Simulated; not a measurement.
# Sb4As4Lu4, r2SCAN: a self-consistent calculation at fixed positions

Program: an electronic-structure code (development build), plane waves with its own PAW datasets. The cell is a known structure type with other elements put in, at an estimated volume. It was generated, and needn't be a real material.

## Input

Lengths are in Å, energies in eV and positions fractional. Keys for the starting density, mixing and convergence are left out.

```yaml
crystal:
  lattice:
    - [3.963813, 0.0, 0.0]
    - [0.0, 3.964304, 0.0]
    - [0.0, 0.0, 17.330262]
  atoms:
    - { symbol: Sb, position: [0.248, 0.7465, 0.18591] }
    - { symbol: Sb, position: [0.252, 0.7535, 0.68591] }
    - { symbol: Sb, position: [0.752, 0.2535, 0.81409] }
    - { symbol: Sb, position: [0.748, 0.2465, 0.31409] }
    - { symbol: As, position: [0.2362, 0.2638, 0.99997] }
    - { symbol: As, position: [0.2638, 0.2362, 0.49997] }
    - { symbol: As, position: [0.7638, 0.7362, 3.0e-05] }
    - { symbol: As, position: [0.7362, 0.7638, 0.50003] }
    - { symbol: Lu, position: [0.2454, 0.7444, 0.35971] }
    - { symbol: Lu, position: [0.2546, 0.7556, 0.85971] }
    - { symbol: Lu, position: [0.7546, 0.2556, 0.64029] }
    - { symbol: Lu, position: [0.7454, 0.2444, 0.14029] }
kpoints:
  mp_grid: { grid: [5, 5, 1], shift: [0.5, 0.5, 0.5] }
magnetization:
  spin_polarized: false
scf:
  occupations: { method: fermi_dirac, width: 0.0149 }
  lower_state_search: "off"
hamiltonian:
  pseudopotentials: { kind: paw }
  xc: r2scan
basis:
  ecutwfc: 500
```

## Result

- Free energy: -104437.2670 eV per cell, -8703.1056 eV per atom (its zero depends on the PAW datasets)
- Energy extrapolated to zero smearing: -104437.2611 eV per cell
- Valence electrons: 220
- k-points at the start of the run: 13
- Spin: not polarised

Electrons near each atom are the smooth valence density's integral over a sphere (radii in Å: Sb 1.40, As 1.40, Lu 1.40). The spheres may overlap, only waves up to 11 Å⁻¹ are summed, and the values aren't ionic charges.

| Atom | Electrons |
|---|---|
| Sb 1 | 13.32 |
| Sb 2 | 13.32 |
| Sb 3 | 13.32 |
| Sb 4 | 13.32 |
| As 5 | 13.97 |
| As 6 | 13.97 |
| As 7 | 13.97 |
| As 8 | 13.97 |
| Lu 9 | 22.96 |
| Lu 10 | 22.96 |
| Lu 11 | 22.96 |
| Lu 12 | 22.96 |

Long-wave Fourier components of the smooth valence density, as its integral over the cell times exp(-iG·r), in electrons:

| h k l | d, Å | Re | Im |
|---|---|---|---|
| 0 0 4 | 4.333 | -29.0 | 0.00 |
| 0 1 1 | 3.865 | -2.64 | 0.00 |
| 0 1 -1 | 3.865 | -2.64 | 0.00 |
| 1 0 1 | 3.864 | 2.80 | 0.00 |
| 1 0 -1 | 3.864 | 2.80 | 0.00 |
| 0 1 2 | 3.605 | -44.6 | 0.00 |
| 0 1 -2 | 3.605 | 44.6 | 0.00 |
| 1 0 2 | 3.605 | 44.6 | 0.00 |
| 1 0 -2 | 3.605 | -44.6 | 0.00 |
| 0 1 3 | 3.269 | -5.11 | 0.00 |
| 0 1 -3 | 3.269 | -5.11 | 0.00 |
| 1 0 3 | 3.268 | 5.05 | 0.00 |
| 1 0 -3 | 3.268 | 5.05 | 0.00 |
| 0 1 4 | 2.925 | -9.38 | 0.00 |

This state isn't known to be the ground state.
